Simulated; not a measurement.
# Bi4Tm2Au2, PBE: a self-consistent calculation at fixed positions

Program: an electronic-structure code (development build), plane waves with its own PAW datasets. The cell is a known structure type with other elements put in, then strained and with its atoms displaced. It was generated, and needn't be a real material.

## Input

Lengths are in Å, energies in eV and positions fractional. Keys for the starting density, mixing and convergence are left out.

```yaml
crystal:
  lattice:
    - [4.563452, -0.003336, -0.010313]
    - [-0.003336, 4.565603, 0.013106]
    - [-0.022012, 0.027974, 9.771376]
  atoms:
    - { symbol: Bi, position: [0.290624, 0.229954, 0.825282] }
    - { symbol: Bi, position: [0.716281, 0.798801, 0.151188] }
    - { symbol: Tm, position: [0.719101, 0.736548, 0.734583] }
    - { symbol: Tm, position: [0.257612, 0.219888, 0.236847] }
    - { symbol: Bi, position: [0.76547, 0.2787, 0.482324] }
    - { symbol: Bi, position: [0.258033, 0.733409, 0.476923] }
    - { symbol: Au, position: [0.755508, 0.179617, 0.013747] }
    - { symbol: Au, position: [0.214434, 0.771203, 0.004658] }
kpoints:
  mp_grid: { grid: [4, 4, 2], shift: [0.0, 0.0, 0.0] }
magnetization:
  spin_polarized: false
scf:
  occupations: { method: fermi_dirac }
  lower_state_search: "off"
hamiltonian:
  pseudopotentials: { kind: paw }
  xc: pbe
basis:
  ecutwfc: 420
```

## Result

- Free energy: -101707.8976 eV per cell, -12713.4872 eV per atom (its zero depends on the PAW datasets)
- Energy extrapolated to zero smearing: -101707.5324 eV per cell
- Valence electrons: 144
- k-points at the start of the run: 20
- Spin: not polarised

Electrons near each atom are the smooth valence density's integral over a sphere (radii in Å: Bi 1.40, Tm 1.40, Au 1.40). The spheres may overlap, only waves up to 11 Å⁻¹ are summed, and the values aren't ionic charges.

| Atom | Electrons |
|---|---|
| Bi 1 | 12.97 |
| Bi 2 | 13.42 |
| Tm 3 | 20.85 |
| Tm 4 | 20.93 |
| Bi 5 | 12.91 |
| Bi 6 | 12.91 |
| Au 7 | 18.32 |
| Au 8 | 18.02 |

Long-wave Fourier components of the smooth valence density, as its integral over the cell times exp(-iG·r), in electrons:

| h k l | d, Å | Re | Im |
|---|---|---|---|
| 0 0 1 | 9.771 | 22.5 | -4.62 |
| 0 0 2 | 4.886 | 4.62 | -6.30 |
| 0 1 0 | 4.566 | 12.1 | 1.26 |
| 1 0 0 | 4.563 | -5.31 | 0.03 |
| 0 1 1 | 4.145 | -5.27 | -7.57 |
| 1 0 -1 | 4.142 | 19.4 | 1.74 |
| 1 0 1 | 4.128 | -17.4 | -5.05 |
| 0 1 -1 | 4.127 | 33.1 | 5.68 |
| 0 1 2 | 3.345 | 15.1 | -0.05 |
| 1 0 -2 | 3.342 | -7.94 | 2.28 |
| 1 0 2 | 3.327 | 27.0 | 3.34 |
| 0 1 -2 | 3.326 | -12.1 | 6.95 |
| 0 0 3 | 3.257 | -7.26 | -14.3 |
| 1 -1 0 | 3.230 | 7.85 | 0.96 |

This state isn't known to be the ground state.
